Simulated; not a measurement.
# NY, PBE: a self-consistent calculation at fixed positions

Program: an electronic-structure code (development build), plane waves with its own PAW datasets. The cell matches entry 1538753 of the Crystallography Open Database, at 1.031 times its volume per atom.

## Input

Lengths are in Å, energies in eV and positions fractional. Keys for the starting density, mixing and convergence are left out.

```yaml
crystal:
  lattice:
    - [0.0, 2.47191139, 2.47191139]
    - [2.47191139, 0.0, 2.47191139]
    - [2.47191139, 2.47191139, 0.0]
  atoms:
    - { symbol: "N", position: [0.0, 0.0, 0.0] }
    - { symbol: "Y", position: [0.5, 0.5, 0.5] }
kpoints:
  mp_grid: { grid: [6, 6, 6], shift: [0.0, 0.0, 0.0] }
magnetization:
  spin_polarized: false
scf:
  occupations: { method: gaussian, width: 0.0106 }
hamiltonian:
  pseudopotentials: { kind: paw }
  xc: pbe
basis:
  ecutwfc: 420
```

## Result

- Free energy: -4236.0652 eV per cell, -2118.0326 eV per atom (its zero depends on the PAW datasets)
- Energy extrapolated to zero smearing: -4236.0652 eV per cell
- Valence electrons: 16
- k-points at the start of the run: 16
- Spin: not polarised

Electrons near each atom are the smooth valence density's integral over a sphere (radii in Å: N 1.02, Y 1.40). The spheres may overlap, only waves up to 11 Å⁻¹ are summed, and the values aren't ionic charges.

| Atom | Electrons |
|---|---|
| N 1 | 4.81 |
| Y 2 | 8.99 |

Long-wave Fourier components of the smooth valence density, as its integral over the cell times exp(-iG·r), in electrons:

| h k l | d, Å | Re | Im |
|---|---|---|---|
| 0 0 1 | 2.854 | -1.62 | 0.00 |
| 0 1 0 | 2.854 | -1.62 | 0.00 |
| 1 0 0 | 2.854 | -1.62 | 0.00 |
| 1 1 1 | 2.854 | -1.62 | 0.00 |
| 0 1 1 | 2.472 | 7.02 | 0.00 |
| 1 0 1 | 2.472 | 7.02 | 0.00 |
| 1 1 0 | 2.472 | 7.02 | 0.00 |
| 0 1 -1 | 1.748 | 3.55 | 0.00 |
| 1 0 -1 | 1.748 | 3.55 | 0.00 |
| 1 1 2 | 1.748 | 3.55 | 0.00 |
| 1 2 1 | 1.748 | 3.55 | 0.00 |
| 1 -1 0 | 1.748 | 3.55 | 0.00 |
| 2 1 1 | 1.748 | 3.55 | 0.00 |
| 0 1 2 | 1.491 | -0.29 | 0.00 |

This state isn't known to be the ground state.
